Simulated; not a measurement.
# OsTl, r2SCAN: a self-consistent calculation at fixed positions

Program: an electronic-structure code (development build), plane waves with its own PAW datasets. The system is an isolated atom, molecule or cluster in a periodic box.

## Input

Lengths are in Å, energies in eV and positions fractional. Keys for the starting density, mixing and convergence are left out.

```yaml
crystal:
  lattice:
    - [9.63031, 0.0, 0.0]
    - [0.0, 9.759333, 0.0]
    - [0.0, 0.0, 11.197534]
  atoms:
    - { symbol: Os, position: [0.447457, 0.668773, 0.616348] }
    - { symbol: Tl, position: [0.371629, 0.799724, 0.422509] }
kpoints:
  mp_grid: { grid: [1, 1, 1], shift: [0.0, 0.0, 0.0] }
magnetization:
  spin_polarized: false
scf:
  occupations: { method: fermi_dirac }
  lower_state_search: "off"
hamiltonian:
  pseudopotentials: { kind: paw }
  xc: r2scan
basis:
  ecutwfc: 500
```

## Result

- Free energy: -22846.2548 eV per cell, -11423.1274 eV per atom (its zero depends on the PAW datasets)
- Energy extrapolated to zero smearing: -22846.0395 eV per cell
- Valence electrons: 29
- k-points at the start of the run: 1
- Spin: not polarised

Electrons near each atom are the smooth valence density's integral over a sphere (radii in Å: Os 1.40, Tl 1.40). The spheres may overlap, only waves up to 11 Å⁻¹ are summed, and the values aren't ionic charges.

| Atom | Electrons |
|---|---|
| Os 1 | 14.32 |
| Tl 2 | 11.24 |

Long-wave Fourier components of the smooth valence density, as its integral over the cell times exp(-iG·r), in electrons:

| h k l | d, Å | Re | Im |
|---|---|---|---|
| 0 0 1 | 11.197 | -22.2 | 4.59 |
| 0 1 0 | 9.759 | -3.71 | 24.6 |
| 1 0 0 | 9.630 | -22.6 | -13.6 |
| 0 1 1 | 7.357 | -1.16 | -25.4 |
| 0 1 -1 | 7.357 | 5.58 | -12.6 |
| 1 0 1 | 7.301 | 16.4 | 5.31 |
| 1 0 -1 | 7.301 | 17.9 | 16.2 |
| 1 1 0 | 6.855 | 15.9 | -19.4 |
| 1 -1 0 | 6.855 | -7.57 | 18.9 |
| 1 1 1 | 5.846 | -10.4 | 19.5 |
| 1 1 -1 | 5.846 | -13.7 | 10.7 |
| 1 -1 1 | 5.846 | -0.14 | -8.05 |
| 1 -1 -1 | 5.846 | 13.5 | -20.3 |
| 0 0 2 | 5.599 | 7.41 | -4.70 |

A later search on this cell and these settings reached a state 63 meV per atom lower, so the state above isn't the ground state.
